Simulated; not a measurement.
# F6Cs2MnW, PBEsol +U: a self-consistent calculation at fixed positions

Program: an electronic-structure code (development build), plane waves with its own PAW datasets. The cell is a known structure type with other elements put in, at an estimated volume. It was generated, and needn't be a real material.

## Input

Lengths are in Å, energies in eV and positions fractional. Keys for the starting density, mixing and convergence are left out.

```yaml
crystal:
  lattice:
    - [0.0, 5.991546, 0.0]
    - [5.991546, 0.0, 0.0]
    - [2.995773, 2.995773, -4.391942]
  atoms:
    - { symbol: F, position: [0.218, 0.218, 0.564] }
    - { symbol: F, position: [0.782, 0.782, 0.436] }
    - { symbol: F, position: [0.21, 0.21, 0.0] }
    - { symbol: F, position: [0.21, 0.79, 0.0] }
    - { symbol: F, position: [0.79, 0.79, 0.0] }
    - { symbol: F, position: [0.79, 0.21, 0.0] }
    - { symbol: Cs, position: [0.25, 0.75, 0.5] }
    - { symbol: Cs, position: [0.75, 0.25, 0.5] }
    - { symbol: Mn, position: [0.0, 0.0, 0.0], spin: 4.5 }
    - { symbol: W, position: [0.5, 0.5, 0.0], spin: 1.0 }
kpoints:
  mp_grid: { grid: [4, 4, 4], shift: [0.0, 0.0, 0.5] }
magnetization:
  spin_polarized: true
scf:
  occupations: { method: fermi_dirac }
hamiltonian:
  pseudopotentials: { kind: paw }
  xc: pbesol
  hubbard:
    projectors: atomic
    sites:
      - { species: Mn, l: d, u: 6.15, j: 0.62 }
      - { species: W, l: d, u: 3.88, j: 0.82 }
    double_counting: amf
basis:
  ecutwfc: 420
```

## Result

- Free energy: -30103.9071 eV per cell, -3010.3907 eV per atom (its zero depends on the PAW datasets)
- Energy extrapolated to zero smearing: -30103.8886 eV per cell
- Valence electrons: 89
- k-points at the start of the run: 32 (the crystal's symmetry wasn't imposed)
- Spin: collinear
- Total spin moment of the cell: about 0.9 μB

Electrons near each atom are the smooth valence density's integral over a sphere (radii in Å: F 0.96, Cs 1.40, Mn 1.40, W 1.40). The spheres may overlap, only waves up to 11 Å⁻¹ are summed, and the values aren't ionic charges. The spin moments are the program's own, from other spheres that don't overlap.

| Atom | Electrons | Spin moment, μB |
|---|---|---|
| F 1 | 6.73 | 0.01 |
| F 2 | 6.73 | 0.01 |
| F 3 | 6.78 | 0.00 |
| F 4 | 6.77 | -0.01 |
| F 5 | 6.78 | 0.00 |
| F 6 | 6.77 | -0.01 |
| Cs 7 | 6.73 | 0.01 |
| Cs 8 | 6.73 | 0.01 |
| Mn 9 | 16.65 | 0.36 |
| W 10 | 11.92 | 0.19 |

Long-wave Fourier components of the smooth valence density, as its integral over the cell times exp(-iG·r), in electrons:

| h k l | d, Å | Re | Im |
|---|---|---|---|
| 0 1 0 | 4.950 | 11.0 | 0.00 |
| 0 1 1 | 4.950 | 11.0 | 0.00 |
| 1 0 0 | 4.950 | 11.0 | 0.00 |
| 1 0 1 | 4.950 | 11.0 | 0.00 |
| 0 0 1 | 4.392 | 25.3 | 0.00 |
| 1 1 1 | 4.237 | 25.9 | 0.00 |
| 1 -1 0 | 4.237 | 25.8 | 0.00 |
| 1 1 0 | 3.049 | 15.2 | 0.00 |
| 1 1 2 | 3.049 | 15.1 | 0.00 |
| 1 -1 1 | 3.049 | 15.1 | 0.00 |
| 1 -1 -1 | 3.049 | 15.2 | 0.00 |
| 0 2 1 | 2.996 | 15.3 | 0.00 |
| 2 0 1 | 2.996 | 15.3 | 0.00 |
| 0 1 2 | 2.631 | 2.42 | 0.00 |

This state isn't known to be the ground state.
